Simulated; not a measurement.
# TeO2, PBE with spin-orbit coupling: a self-consistent calculation at fixed positions

Program: an electronic-structure code (development build), plane waves with its own PAW datasets. The cell is a known structure type with other elements put in, at an estimated volume. It was generated, and needn't be a real material.

## Input

Lengths are in Å, energies in eV and positions fractional. Keys for the starting density, mixing and convergence are left out.

```yaml
crystal:
  lattice:
    - [0.0, 2.941375, 2.941375]
    - [2.941375, 0.0, 2.941375]
    - [2.941375, 2.941375, 0.0]
  atoms:
    - { symbol: Te, position: [0.0, 0.0, 0.0] }
    - { symbol: O, position: [0.25, 0.25, 0.25] }
    - { symbol: O, position: [0.75, 0.75, 0.75] }
kpoints:
  mp_grid: { grid: [5, 5, 5], shift: [0.0, 0.0, 0.0] }
magnetization:
  noncollinear: true
  spin_orbit: true
scf:
  occupations: { method: fermi_dirac }
hamiltonian:
  pseudopotentials: { kind: paw_fr }
  xc: pbe
basis:
  ecutwfc: 420
```

## Result

- Free energy: -8113.4251 eV per cell, -2704.4750 eV per atom (its zero depends on the PAW datasets)
- Energy extrapolated to zero smearing: -8113.4211 eV per cell
- Valence electrons: 28
- k-points at the start of the run: 10
- Spin: spinor wavefunctions, with every site's spin moment under 0.01 μB

Electrons near each atom are the smooth valence density's integral over a sphere (radii in Å: Te 1.40, O 0.95). The spheres may overlap, only waves up to 11 Å⁻¹ are summed, and the values aren't ionic charges.

| Atom | Electrons |
|---|---|
| Te 1 | 13.43 |
| O 2 | 5.42 |
| O 3 | 5.42 |

Long-wave Fourier components of the smooth valence density, as its integral over the cell times exp(-iG·r), in electrons:

| h k l | d, Å | Re | Im |
|---|---|---|---|
| 0 0 1 | 3.396 | 10.1 | 0.00 |
| 0 1 0 | 3.396 | 10.1 | 0.00 |
| 1 0 0 | 3.396 | 10.1 | 0.00 |
| 1 1 1 | 3.396 | 10.1 | 0.00 |
| 0 1 1 | 2.941 | 0.25 | 0.00 |
| 1 0 1 | 2.941 | 0.25 | 0.00 |
| 1 1 0 | 2.941 | 0.25 | 0.00 |
| 0 1 -1 | 2.080 | 12.6 | 0.00 |
| 1 0 -1 | 2.080 | 12.6 | 0.00 |
| 1 1 2 | 2.080 | 12.6 | 0.00 |
| 1 2 1 | 2.080 | 12.6 | 0.00 |
| 1 -1 0 | 2.080 | 12.6 | 0.00 |
| 2 1 1 | 2.080 | 12.6 | 0.00 |
| 0 1 2 | 1.774 | 5.11 | 0.00 |

This state isn't known to be the ground state.
